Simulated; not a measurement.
# Ba2BiSbO6, B3LYP5: a self-consistent calculation at fixed positions

Program: an electronic-structure code (development build), plane waves with its own PAW datasets. The cell matches entry 2100575 of the Crystallography Open Database, at 0.989 times its volume per atom.

## Input

Lengths are in Å, energies in eV and positions fractional. Keys for the starting density, mixing and convergence are left out.

```yaml
crystal:
  lattice:
    - [-4.27389, 4.27391, 0.0]
    - [4.27389, 0.0, 4.27391]
    - [4.27389, 4.27391, 0.0]
  atoms:
    - { symbol: Ba, position: [0.25, 0.5, 0.25] }
    - { symbol: Ba, position: [0.75, 0.5, 0.75] }
    - { symbol: Bi, position: [0.0, 0.0, 0.0] }
    - { symbol: Sb, position: [0.5, 0.0, 0.5] }
    - { symbol: O, position: [0.73129, 0.0, 0.26871] }
    - { symbol: O, position: [0.26871, 0.0, 0.26871] }
    - { symbol: O, position: [0.26871, 0.0, 0.73129] }
    - { symbol: O, position: [0.73129, 0.0, 0.73129] }
    - { symbol: O, position: [0.26871, 0.53742, 0.73129] }
    - { symbol: O, position: [0.73129, 0.46258, 0.26871] }
kpoints:
  mp_grid: { grid: [2, 3, 2], shift: [0, 0, 0] }
magnetization:
  spin_polarized: false
scf:
  occupations: { method: methfessel_paxton, width: 0.0436 }
hamiltonian:
  pseudopotentials: { kind: paw }
  xc: b3lyp5
basis:
  ecutwfc: 420
```

## Result

The hybrid ran on the mesh above. Its free energy and density were then corrected to a 4×4×4 mesh, by adding the change that a BLYP run showed between the two meshes.

- Free energy: -34231.4582 eV per cell, -3423.1458 eV per atom (its zero depends on the PAW datasets)
- Valence electrons: 86
- k-points at the start of the run: 6
- Spin: not polarised

Electrons near each atom are the smooth valence density's integral over a sphere (radii in Å: Ba 1.40, Bi 1.40, Sb 1.40, O 0.95). The spheres may overlap, only waves up to 11 Å⁻¹ are summed, and the values aren't ionic charges.

| Atom | Electrons |
|---|---|
| Ba 1 | 7.32 |
| Ba 2 | 7.32 |
| Bi 3 | 12.72 |
| Sb 4 | 14.02 |
| O 5 | 5.76 |
| O 6 | 5.76 |
| O 7 | 5.76 |
| O 8 | 5.76 |
| O 9 | 5.76 |
| O 10 | 5.76 |

Long-wave Fourier components of the smooth valence density, as its integral over the cell times exp(-iG·r), in electrons:

| h k l | d, Å | Re | Im |
|---|---|---|---|
| 0 0 1 | 4.935 | -4.32 | 0.00 |
| 0 1 1 | 4.935 | -4.32 | 0.00 |
| 1 0 0 | 4.935 | -4.32 | 0.00 |
| 1 -1 0 | 4.935 | -4.32 | 0.00 |
| 0 1 0 | 4.274 | 21.2 | 0.00 |
| 1 0 1 | 4.274 | 21.2 | 0.00 |
| 1 -1 -1 | 4.274 | 21.2 | 0.00 |
| 1 1 1 | 3.022 | 14.8 | 0.00 |
| 1 -2 -1 | 3.022 | 14.8 | 0.00 |
| 1 -1 1 | 3.022 | 14.8 | 0.00 |
| 0 1 2 | 3.022 | 14.8 | 0.00 |
| 1 0 -1 | 3.022 | 14.8 | 0.00 |
| 2 -1 0 | 3.022 | 14.8 | 0.00 |
| 0 2 1 | 2.577 | -0.14 | 0.00 |

This state isn't known to be the ground state.
